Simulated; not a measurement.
# CdCrNi2S4, r2SCAN: a self-consistent calculation at fixed positions

Program: an electronic-structure code (development build), plane waves with its own PAW datasets. The cell is a known structure type with other elements put in, at an estimated volume. It was generated, and needn't be a real material.

## Input

Lengths are in Å, energies in eV and positions fractional. Keys for the starting density, mixing and convergence are left out.

```yaml
crystal:
  lattice:
    - [0.0, 5.35572522, 0.0]
    - [5.35572522, 0.0, 0.0]
    - [2.67786261, 2.67786261, -5.21194176]
  atoms:
    - { symbol: Cd, position: [0.0, 0.0, 0.0] }
    - { symbol: Cr, position: [0.5, 0.5, 0.0] }
    - { symbol: Ni, position: [0.25, 0.75, 0.5] }
    - { symbol: Ni, position: [0.75, 0.25, 0.5] }
    - { symbol: S, position: [0.60342, 0.60342, 0.27356] }
    - { symbol: S, position: [0.39658, 0.87698, 0.72644] }
    - { symbol: S, position: [0.12302, 0.12302, 0.27356] }
    - { symbol: S, position: [0.87698, 0.39658, 0.72644] }
kpoints:
  mp_grid: { grid: [4, 4, 4], shift: [0.0, 0.0, 0.0] }
magnetization:
  spin_polarized: true
scf:
  occupations: { method: fermi_dirac }
hamiltonian:
  pseudopotentials: { kind: paw }
  xc: r2scan
basis:
  ecutwfc: 500
```

## Result

- Free energy: -26969.1445 eV per cell, -3371.1431 eV per atom (its zero depends on the PAW datasets)
- Energy extrapolated to zero smearing: -26969.0748 eV per cell
- Valence electrons: 94
- k-points at the start of the run: 13
- Spin: collinear
- Total spin moment of the cell: about 0.0 μB

Electrons near each atom are the smooth valence density's integral over a sphere (radii in Å: Cd 1.40, Cr 1.40, Ni 1.38, S 1.32). The spheres may overlap, only waves up to 11 Å⁻¹ are summed, and the values aren't ionic charges. The spin moments are the program's own, from other spheres that don't overlap.

| Atom | Electrons | Spin moment, μB |
|---|---|---|
| Cd 1 | 19.00 | -0.01 |
| Cr 2 | 13.43 | 2.77 |
| Ni 3 | 17.83 | -1.15 |
| Ni 4 | 17.83 | -1.15 |
| S 5 | 5.58 | -0.16 |
| S 6 | 5.58 | -0.16 |
| S 7 | 5.58 | -0.16 |
| S 8 | 5.58 | -0.16 |

Long-wave Fourier components of the smooth valence density, as its integral over the cell times exp(-iG·r), in electrons:

| h k l | d, Å | Re | Im |
|---|---|---|---|
| 0 0 1 | 5.212 | -5.93 | 0.00 |
| 0 1 0 | 4.764 | 4.41 | 0.00 |
| 0 1 1 | 4.764 | 4.41 | 0.00 |
| 1 0 0 | 4.764 | 4.41 | 0.00 |
| 1 0 1 | 4.764 | 4.41 | 0.00 |
| 1 1 1 | 3.787 | -3.79 | 0.00 |
| 1 -1 0 | 3.787 | -3.79 | 0.00 |
| 1 1 0 | 3.064 | 50.5 | -10.8 |
| 1 1 2 | 3.064 | 50.5 | 10.8 |
| 1 -1 1 | 3.064 | 50.5 | -10.8 |
| 1 -1 -1 | 3.064 | 50.5 | 10.8 |
| 0 1 2 | 2.915 | 4.57 | 0.00 |
| 0 1 -1 | 2.915 | 4.57 | 0.00 |
| 1 0 2 | 2.915 | 4.57 | 0.00 |

This state isn't known to be the ground state.
